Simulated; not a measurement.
# SnH6Ni2O6, r2SCAN: a self-consistent calculation at fixed positions

Program: an electronic-structure code (development build), plane waves with its own PAW datasets. The cell is a known structure type with other elements put in, then strained and with its atoms displaced. It was generated, and needn't be a real material.

## Input

Lengths are in Å, energies in eV and positions fractional. Keys for the starting density, mixing and convergence are left out.

```yaml
crystal:
  lattice:
    - [2.908303, 1.659959, 3.657534]
    - [-2.876471, 1.684919, 3.622123]
    - [0.037532, -3.228395, 3.588327]
  atoms:
    - { symbol: Sn, position: [0.000643, 0.994114, 0.005905] }
    - { symbol: H, position: [0.236658, 0.360769, 0.790234] }
    - { symbol: H, position: [0.802525, 0.228722, 0.356162] }
    - { symbol: H, position: [0.368214, 0.792458, 0.230842] }
    - { symbol: H, position: [0.773858, 0.641789, 0.196732] }
    - { symbol: H, position: [0.205771, 0.764444, 0.633994] }
    - { symbol: H, position: [0.649205, 0.194945, 0.764366] }
    - { symbol: Ni, position: [0.28728, 0.286463, 0.298681] }
    - { symbol: Ni, position: [0.705484, 0.713772, 0.702895] }
    - { symbol: O, position: [0.301554, 0.172521, 0.797859] }
    - { symbol: O, position: [0.794702, 0.291587, 0.178369] }
    - { symbol: O, position: [0.180282, 0.800675, 0.29108] }
    - { symbol: O, position: [0.706045, 0.825766, 0.197846] }
    - { symbol: O, position: [0.199623, 0.71798, 0.807977] }
    - { symbol: O, position: [0.81845, 0.209589, 0.703698] }
kpoints:
  mp_grid: { grid: [4, 4, 4], shift: [0.5, 0.5, 0.0] }
magnetization:
  spin_polarized: false
scf:
  occupations: { method: fermi_dirac }
  lower_state_search: "off"
hamiltonian:
  pseudopotentials: { kind: paw }
  xc: r2scan
basis:
  ecutwfc: 500
```

## Result

- Free energy: -21219.4367 eV per cell, -1414.6291 eV per atom (its zero depends on the PAW datasets)
- Energy extrapolated to zero smearing: -21219.2511 eV per cell
- Valence electrons: 92
- k-points at the start of the run: 32
- Spin: not polarised

Electrons near each atom are the smooth valence density's integral over a sphere (radii in Å: Sn 1.40, H 0.66, Ni 1.38, O 0.95). The spheres may overlap, only waves up to 11 Å⁻¹ are summed, and the values aren't ionic charges.

| Atom | Electrons |
|---|---|
| Sn 1 | 15.81 |
| H 2 | 1.37 |
| H 3 | 1.56 |
| H 4 | 1.38 |
| H 5 | 1.41 |
| H 6 | 1.70 |
| H 7 | 1.61 |
| Ni 8 | 17.03 |
| Ni 9 | 17.04 |
| O 10 | 6.16 |
| O 11 | 6.24 |
| O 12 | 6.22 |
| O 13 | 6.23 |
| O 14 | 6.29 |
| O 15 | 6.22 |

Long-wave Fourier components of the smooth valence density, as its integral over the cell times exp(-iG·r), in electrons:

| h k l | d, Å | Re | Im |
|---|---|---|---|
| 1 0 0 | 4.551 | 6.78 | -0.04 |
| 0 1 0 | 4.543 | 8.65 | 0.40 |
| 0 0 1 | 4.431 | 5.44 | -0.14 |
| 1 0 1 | 3.679 | -6.52 | -0.46 |
| 1 1 0 | 3.678 | -7.08 | -0.44 |
| 0 1 1 | 3.625 | -6.75 | 0.11 |
| 1 1 1 | 3.622 | 23.4 | 0.30 |
| 1 -1 0 | 2.892 | 24.2 | -0.44 |
| 0 1 -1 | 2.855 | 25.4 | 0.66 |
| 1 0 -1 | 2.833 | 24.4 | 1.46 |
| 1 -1 1 | 2.437 | 0.42 | -1.23 |
| 1 -1 -1 | 2.407 | 0.24 | 0.06 |
| 2 1 1 | 2.405 | 11.2 | 1.04 |
| 1 1 -1 | 2.401 | 2.22 | 0.19 |

This state isn't known to be the ground state.
